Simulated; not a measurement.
# Re4Ti4, r2SCAN: a self-consistent calculation at fixed positions

Program: an electronic-structure code (development build), plane waves with its own PAW datasets. The cell is strained, with displaced atoms. It was generated, and needn't be a real material.

## Input

Lengths are in Å, energies in eV and positions fractional. Keys for the starting density, mixing and convergence are left out.

```yaml
crystal:
  lattice:
    - [3.230646, 3.132292, -3.142735]
    - [-3.28193, 3.190296, 3.149455]
    - [3.241958, -0.022282, 3.131766]
  atoms:
    - { symbol: Re, position: [0.035416, 0.046468, 0.964276] }
    - { symbol: Re, position: [0.476396, 0.511164, 0.987035] }
    - { symbol: Re, position: [0.735039, 0.245987, 0.469359] }
    - { symbol: Re, position: [0.220219, 0.709054, 0.505972] }
    - { symbol: Ti, position: [0.278177, 0.283674, 0.457185] }
    - { symbol: Ti, position: [0.736422, 0.718486, 0.486539] }
    - { symbol: Ti, position: [0.466653, 0.049913, 0.989867] }
    - { symbol: Ti, position: [0.92467, 0.464439, 0.997807] }
kpoints:
  mp_grid: { grid: [4, 4, 4], shift: [0.5, 0.0, 0.5] }
magnetization:
  spin_polarized: false
scf:
  occupations: { method: fermi_dirac }
  lower_state_search: "off"
hamiltonian:
  pseudopotentials: { kind: paw }
  xc: r2scan
basis:
  ecutwfc: 500
```

## Result

- Free energy: -53541.0220 eV per cell, -6692.6278 eV per atom (its zero depends on the PAW datasets)
- Energy extrapolated to zero smearing: -53540.9057 eV per cell
- Valence electrons: 108
- k-points at the start of the run: 32
- Spin: not polarised

Electrons near each atom are the smooth valence density's integral over a sphere (radii in Å: Re 1.40, Ti 1.40). The spheres may overlap, only waves up to 11 Å⁻¹ are summed, and the values aren't ionic charges.

| Atom | Electrons |
|---|---|
| Re 1 | 13.72 |
| Re 2 | 13.82 |
| Re 3 | 13.80 |
| Re 4 | 13.62 |
| Ti 5 | 11.41 |
| Ti 6 | 11.10 |
| Ti 7 | 11.35 |
| Ti 8 | 11.31 |

Long-wave Fourier components of the smooth valence density, as its integral over the cell times exp(-iG·r), in electrons:

| h k l | d, Å | Re | Im |
|---|---|---|---|
| 0 1 0 | 5.214 | -7.61 | -8.36 |
| 1 0 0 | 5.152 | -2.52 | -1.77 |
| 1 -1 0 | 4.525 | 1.26 | -4.56 |
| 0 0 1 | 4.505 | 0.25 | -0.89 |
| 0 1 -1 | 3.456 | 7.57 | -8.55 |
| 1 0 1 | 3.411 | 1.50 | -0.14 |
| 1 0 -1 | 3.372 | -1.15 | -3.22 |
| 0 1 1 | 3.363 | 1.77 | -4.28 |
| 1 -1 1 | 3.249 | 5.59 | -1.88 |
| 1 1 0 | 3.161 | 5.07 | -2.19 |
| 1 -1 -1 | 3.139 | 5.50 | -3.44 |
| 1 -2 0 | 2.736 | 1.08 | -4.62 |
| 2 -1 0 | 2.709 | -0.06 | -3.62 |
| 0 2 0 | 2.607 | -1.04 | -9.45 |

This state isn't known to be the ground state.
